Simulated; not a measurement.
# MnSb2O6, a composed functional: a self-consistent calculation at fixed positions

Program: an electronic-structure code (development build), plane waves with its own PAW datasets. The cell is a slab in vacuum. It was generated, and needn't be a real material.

## Input

Lengths are in Å, energies in eV and positions fractional. Keys for the starting density, mixing and convergence are left out.

```yaml
crystal:
  lattice:
    - [4.806163, 0.0, 0.0]
    - [0.273355, 5.192678, 0.0]
    - [0.0, 0.0, 20.2648381]
  atoms:
    - { symbol: Mn, position: [0.977541, 0.74305, 0.50404157] }
    - { symbol: Sb, position: [0.470673, 0.239368, 0.42797485] }
    - { symbol: Sb, position: [0.462839, 0.245748, 0.57730752] }
    - { symbol: O, position: [0.235301, 0.09364, 0.50033711] }
    - { symbol: O, position: [0.242469, 0.560893, 0.58055426] }
    - { symbol: O, position: [0.252353, 0.581626, 0.41944574] }
    - { symbol: O, position: [0.745886, 0.925748, 0.42090427] }
    - { symbol: O, position: [0.717336, 0.382867, 0.50259851] }
    - { symbol: O, position: [0.70544, 0.921726, 0.58036808] }
kpoints:
  mp_grid: { grid: [4, 4, 1], shift: [0.5, 0.0, 0.0] }
magnetization:
  spin_polarized: false
scf:
  occupations: { method: fermi_dirac }
  lower_state_search: "off"
hamiltonian:
  pseudopotentials: { kind: paw }
  xc:
    exchange: { pbe: { weight: 1.0, kappa: 0.913, mu: 0.1125 } }
    correlation: pbe
efield:
  axis: 3
  dipole_correction: true
basis:
  ecutwfc: 420
```

## Result

- Free energy: -19978.6201 eV per cell, -2219.8467 eV per atom (its zero depends on the PAW datasets)
- Energy extrapolated to zero smearing: -19978.4371 eV per cell
- Valence electrons: 81
- k-points at the start of the run: 8
- Spin: not polarised

Electrons near each atom are the smooth valence density's integral over a sphere (radii in Å: Mn 1.40, Sb 1.40, O 0.95). The spheres may overlap, only waves up to 11 Å⁻¹ are summed, and the values aren't ionic charges.

| Atom | Electrons |
|---|---|
| Mn 1 | 13.85 |
| Sb 2 | 13.30 |
| Sb 3 | 13.46 |
| O 4 | 5.63 |
| O 5 | 5.54 |
| O 6 | 5.44 |
| O 7 | 5.43 |
| O 8 | 5.59 |
| O 9 | 5.47 |

Long-wave Fourier components of the smooth valence density, as its integral over the cell times exp(-iG·r), in electrons:

| h k l | d, Å | Re | Im |
|---|---|---|---|
| 0 0 1 | 20.265 | -74.0 | 0.96 |
| 0 0 2 | 10.132 | 55.2 | -1.54 |
| 0 0 3 | 6.755 | -30.5 | 1.58 |
| 0 1 0 | 5.193 | 0.90 | -7.66 |
| 0 0 4 | 5.066 | 7.06 | -1.16 |
| 0 1 1 | 5.030 | -0.48 | 5.88 |
| 0 1 -1 | 5.030 | -1.17 | 6.69 |
| 1 0 0 | 4.800 | -12.2 | -3.30 |
| 1 0 1 | 4.670 | 9.73 | 2.21 |
| 1 0 -1 | 4.670 | 9.22 | 3.19 |
| 0 1 2 | 4.621 | 0.21 | -1.84 |
| 0 1 -2 | 4.621 | 0.99 | -3.33 |
| 1 0 2 | 4.338 | -2.61 | -0.46 |
| 1 0 -2 | 4.338 | -1.79 | -1.71 |

This state isn't known to be the ground state.
